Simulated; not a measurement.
# Tb3Mn3SiGa2, r2SCAN: a self-consistent calculation at fixed positions

Program: an electronic-structure code (development build), plane waves with its own PAW datasets. The cell is strained, with displaced atoms. It was generated, and needn't be a real material.

## Input

Lengths are in Å, energies in eV and positions fractional. Keys for the starting density, mixing and convergence are left out.

```yaml
crystal:
  lattice:
    - [7.24355, 0.10128, 0.034502]
    - [-3.534064, 6.009087, -0.115205]
    - [0.021096, -0.069159, 4.366157]
  atoms:
    - { symbol: Tb, position: [0.583719, 0.015661, 0.520921] }
    - { symbol: Tb, position: [0.45193, 0.460038, 0.469874] }
    - { symbol: Tb, position: [0.018112, 0.567462, 0.531988] }
    - { symbol: Mn, position: [0.227597, 0.985577, 0.996276] }
    - { symbol: Mn, position: [0.73869, 0.74173, 0.995993] }
    - { symbol: Mn, position: [0.013004, 0.275157, 0.994906] }
    - { symbol: Si, position: [0.005596, 0.022079, 0.501575] }
    - { symbol: Ga, position: [0.291619, 0.640061, 0.995207] }
    - { symbol: Ga, position: [0.68169, 0.368229, 0.060612] }
kpoints:
  mp_grid: { grid: [3, 3, 4], shift: [0.5, 0.0, 0.0] }
magnetization:
  spin_polarized: false
scf:
  occupations: { method: gaussian, width: 0.1391 }
  lower_state_search: standard
hamiltonian:
  pseudopotentials: { kind: paw }
  xc: r2scan
basis:
  ecutwfc: 500
```

## Result

- Free energy: -49781.1076 eV per cell, -5531.2342 eV per atom (its zero depends on the PAW datasets)
- Energy extrapolated to zero smearing: -49781.0024 eV per cell
- Valence electrons: 132
- k-points at the start of the run: 19
- Spin: not polarised

Electrons near each atom are the smooth valence density's integral over a sphere (radii in Å: Tb 1.40, Mn 1.40, Si 1.40, Ga 1.40). The spheres may overlap, only waves up to 11 Å⁻¹ are summed, and the values aren't ionic charges.

| Atom | Electrons |
|---|---|
| Tb 1 | 16.74 |
| Tb 2 | 16.83 |
| Tb 3 | 16.85 |
| Mn 4 | 14.08 |
| Mn 5 | 14.19 |
| Mn 6 | 14.31 |
| Si 7 | 3.06 |
| Ga 8 | 12.35 |
| Ga 9 | 12.23 |

Long-wave Fourier components of the smooth valence density, as its integral over the cell times exp(-iG·r), in electrons:

| h k l | d, Å | Re | Im |
|---|---|---|---|
| 1 0 0 | 6.295 | -4.00 | -0.28 |
| 1 -1 0 | 6.138 | -9.38 | 1.95 |
| 0 1 0 | 6.056 | -16.4 | 2.43 |
| 0 0 1 | 4.364 | 13.1 | -0.59 |
| 2 -1 0 | 3.620 | -8.97 | 7.02 |
| 1 0 -1 | 3.600 | 12.4 | -8.66 |
| 1 -1 1 | 3.600 | 7.67 | -7.49 |
| 0 1 -1 | 3.596 | 10.3 | -2.80 |
| 1 0 1 | 3.574 | 17.2 | 2.14 |
| 1 1 0 | 3.570 | -2.05 | -1.79 |
| 1 -1 -1 | 3.515 | 14.7 | 2.48 |
| 0 1 1 | 3.488 | 1.44 | 5.63 |
| 1 -2 0 | 3.484 | -6.54 | -7.00 |
| 2 0 0 | 3.147 | 4.10 | -15.1 |

This state isn't known to be the ground state.
